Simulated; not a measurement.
# Si3LaRh2, r2SCAN: a self-consistent calculation at fixed positions

Program: an electronic-structure code (development build), plane waves with its own PAW datasets. The cell is a known structure type with other elements put in, at an estimated volume. It was generated, and needn't be a real material.

## Input

Lengths are in Å, energies in eV and positions fractional. Keys for the starting density, mixing and convergence are left out.

```yaml
crystal:
  lattice:
    - [5.296831, 0.0, 0.0]
    - [-2.648416, 4.587192, 0.0]
    - [0.0, 0.0, 4.16033]
  atoms:
    - { symbol: Si, position: [0.5, 0.0, 0.5] }
    - { symbol: Si, position: [0.5, 0.5, 0.5] }
    - { symbol: Si, position: [0.0, 0.5, 0.5] }
    - { symbol: La, position: [0.0, 0.0, 0.0] }
    - { symbol: Rh, position: [0.3333, 0.6667, 0.0] }
    - { symbol: Rh, position: [0.6666, 0.3333, 0.0] }
kpoints:
  mp_grid: { grid: [4, 4, 4], shift: [0.0, 0.0, 0.0] }
magnetization:
  spin_polarized: false
scf:
  occupations: { method: gaussian, width: 0.0616 }
  lower_state_search: "off"
hamiltonian:
  pseudopotentials: { kind: paw }
  xc: r2scan
basis:
  ecutwfc: 500
```

## Result

- Free energy: -21017.0956 eV per cell, -3502.8493 eV per atom (its zero depends on the PAW datasets)
- Energy extrapolated to zero smearing: -21017.0907 eV per cell
- Valence electrons: 57
- k-points at the start of the run: 21
- Spin: not polarised

Electrons near each atom are the smooth valence density's integral over a sphere (radii in Å: Si 1.40, La 1.40, Rh 1.40). The spheres may overlap, only waves up to 11 Å⁻¹ are summed, and the values aren't ionic charges.

| Atom | Electrons |
|---|---|
| Si 1 | 3.51 |
| Si 2 | 3.51 |
| Si 3 | 3.51 |
| La 4 | 8.29 |
| Rh 5 | 16.51 |
| Rh 6 | 16.51 |

Long-wave Fourier components of the smooth valence density, as its integral over the cell times exp(-iG·r), in electrons:

| h k l | d, Å | Re | Im |
|---|---|---|---|
| 0 1 0 | 4.587 | -9.31 | 0.00 |
| 1 0 0 | 4.587 | -9.32 | 0.00 |
| 1 -1 0 | 4.587 | -9.32 | 0.00 |
| 0 0 1 | 4.160 | 26.7 | 0.00 |
| 0 1 1 | 3.082 | -5.71 | 0.00 |
| 0 1 -1 | 3.082 | -5.71 | 0.00 |
| 1 0 1 | 3.082 | -5.71 | 0.00 |
| 1 0 -1 | 3.082 | -5.71 | 0.00 |
| 1 -1 1 | 3.082 | -5.71 | 0.00 |
| 1 -1 -1 | 3.082 | -5.71 | 0.00 |
| 1 -2 0 | 2.648 | 21.5 | 0.01 |
| 1 1 0 | 2.648 | 21.5 | 0.01 |
| 2 -1 0 | 2.648 | 21.5 | 0.01 |
| 0 2 0 | 2.294 | -5.13 | 0.00 |

This state isn't known to be the ground state.
